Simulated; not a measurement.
# PrSi2Rh2, PBEsol +U: a self-consistent calculation at fixed positions

Program: an electronic-structure code (development build), plane waves with its own PAW datasets. The cell is a known structure type with other elements put in, at an estimated volume. It was generated, and needn't be a real material.

## Input

Lengths are in Å, energies in eV and positions fractional. Keys for the starting density, mixing and convergence are left out.

```yaml
crystal:
  lattice:
    - [0.0, 4.070256, 0.0]
    - [4.070256, 0.0, 0.0]
    - [2.035128, 2.035128, -5.049355]
  atoms:
    - { symbol: Pr, position: [0.0, 0.0, 0.0] }
    - { symbol: Si, position: [0.3739, 0.3739, 0.2522] }
    - { symbol: Si, position: [0.6261, 0.6261, 0.7478] }
    - { symbol: Rh, position: [0.75, 0.25, 0.5] }
    - { symbol: Rh, position: [0.25, 0.75, 0.5] }
kpoints:
  mp_grid: { grid: [5, 5, 4], shift: [0.0, 0.0, 0.0] }
magnetization:
  spin_polarized: false
scf:
  occupations: { method: gaussian, width: 0.0855 }
hamiltonian:
  pseudopotentials: { kind: paw }
  xc: pbesol
  hubbard:
    projectors: all-electron-ortho-atomic
    sites: [{ species: Pr, l: f, u: 7.75, j: 0.72 }]
basis:
  ecutwfc: 420
```

## Result

- Free energy: -20764.6278 eV per cell, -4152.9256 eV per atom (its zero depends on the PAW datasets)
- Energy extrapolated to zero smearing: -20764.6215 eV per cell
- Valence electrons: 55
- k-points at the start of the run: 51 (the crystal's symmetry wasn't imposed)
- Spin: not polarised

Electrons near each atom are the smooth valence density's integral over a sphere (radii in Å: Pr 1.40, Si 1.40, Rh 1.40). The spheres may overlap, only waves up to 11 Å⁻¹ are summed, and the values aren't ionic charges.

| Atom | Electrons |
|---|---|
| Pr 1 | 10.42 |
| Si 2 | 3.87 |
| Si 3 | 3.87 |
| Rh 4 | 16.60 |
| Rh 5 | 16.60 |

Eigenvalues of the Hubbard occupation matrices (for one spin):

- Pr 1 4f: 0.00 0.00 0.01 0.01 0.01 0.01 0.99

Long-wave Fourier components of the smooth valence density, as its integral over the cell times exp(-iG·r), in electrons:

| h k l | d, Å | Re | Im |
|---|---|---|---|
| 0 0 1 | 5.049 | -19.4 | 0.00 |
| 0 1 0 | 3.775 | 4.84 | 0.00 |
| 0 1 1 | 3.775 | 4.84 | 0.00 |
| 1 0 0 | 3.775 | 4.84 | 0.00 |
| 1 0 1 | 3.775 | 4.84 | 0.00 |
| 1 1 1 | 2.878 | -13.6 | 0.00 |
| 1 -1 0 | 2.878 | -13.6 | 0.00 |
| 0 1 2 | 2.594 | 5.32 | 0.00 |
| 0 1 -1 | 2.594 | 5.32 | 0.00 |
| 1 0 2 | 2.594 | 5.30 | 0.00 |
| 1 0 -1 | 2.594 | 5.30 | 0.00 |
| 0 0 2 | 2.525 | 21.0 | 0.00 |
| 1 1 0 | 2.500 | 21.9 | 0.00 |
| 1 1 2 | 2.500 | 21.9 | 0.00 |

This state isn't known to be the ground state.
